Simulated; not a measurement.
# Cs2BiAgCl6, PBE: a self-consistent calculation at fixed positions

Program: an electronic-structure code (development build), plane waves with its own PAW datasets. The cell is a known structure type with other elements put in, then strained and with its atoms displaced. It was generated, and needn't be a real material.

## Input

Lengths are in Å, energies in eV and positions fractional. Keys for the starting density, mixing and convergence are left out.

```yaml
crystal:
  lattice:
    - [0.0473, 5.426621, 5.253483]
    - [5.434975, -0.022864, 5.323648]
    - [5.334508, 5.396319, 0.077602]
  atoms:
    - { symbol: Cs, position: [0.259948, 0.23956, 0.258945] }
    - { symbol: Cs, position: [0.760394, 0.739896, 0.755569] }
    - { symbol: Bi, position: [0.982734, 0.028459, 0.009835] }
    - { symbol: Ag, position: [0.516682, 0.496451, 0.496424] }
    - { symbol: Cl, position: [0.764653, 0.267122, 0.233465] }
    - { symbol: Cl, position: [0.266485, 0.725614, 0.212402] }
    - { symbol: Cl, position: [0.224393, 0.773719, 0.746817] }
    - { symbol: Cl, position: [0.745246, 0.252846, 0.770869] }
    - { symbol: Cl, position: [0.237699, 0.230892, 0.778796] }
    - { symbol: Cl, position: [0.780173, 0.761073, 0.234379] }
kpoints:
  mp_grid: { grid: [3, 3, 3], shift: [0.5, 0.0, 0.5] }
magnetization:
  spin_polarized: false
scf:
  occupations: { method: fermi_dirac }
  lower_state_search: "off"
hamiltonian:
  pseudopotentials: { kind: paw }
  xc: pbe
basis:
  ecutwfc: 420
```

## Result

- Free energy: -37817.9502 eV per cell, -3781.7950 eV per atom (its zero depends on the PAW datasets)
- Energy extrapolated to zero smearing: -37817.9501 eV per cell
- Valence electrons: 94
- k-points at the start of the run: 14
- Spin: not polarised

Electrons near each atom are the smooth valence density's integral over a sphere (radii in Å: Cs 1.40, Bi 1.40, Ag 1.40, Cl 1.28). The spheres may overlap, only waves up to 11 Å⁻¹ are summed, and the values aren't ionic charges.

| Atom | Electrons |
|---|---|
| Cs 1 | 6.68 |
| Cs 2 | 6.68 |
| Bi 3 | 12.84 |
| Ag 4 | 17.83 |
| Cl 5 | 6.28 |
| Cl 6 | 6.21 |
| Cl 7 | 6.21 |
| Cl 8 | 6.24 |
| Cl 9 | 6.30 |
| Cl 10 | 6.28 |

Long-wave Fourier components of the smooth valence density, as the integral over the cell of the density times exp(-iG·r), in electrons:

| h k l | d, Å | Re | Im |
|---|---|---|---|
| 0 1 0 | 6.245 | -4.46 | -2.50 |
| 1 1 1 | 6.210 | -1.87 | -0.38 |
| 1 0 0 | 6.134 | -2.30 | 3.00 |
| 0 0 1 | 6.088 | -0.43 | -1.02 |
| 1 0 1 | 5.423 | 27.4 | 0.35 |
| 0 1 1 | 5.359 | 26.6 | -0.36 |
| 1 1 0 | 5.248 | 27.4 | -2.53 |
| 1 -1 0 | 3.831 | 23.4 | -1.52 |
| 1 2 1 | 3.803 | 22.9 | -0.06 |
| 1 1 2 | 3.793 | 24.0 | -5.69 |
| 2 1 1 | 3.774 | 23.5 | -2.79 |
| 0 1 -1 | 3.768 | 23.5 | -2.64 |
| 1 0 -1 | 3.699 | 23.1 | -0.80 |
| 1 -1 1 | 3.272 | -3.71 | 3.46 |

This state isn't known to be the ground state.
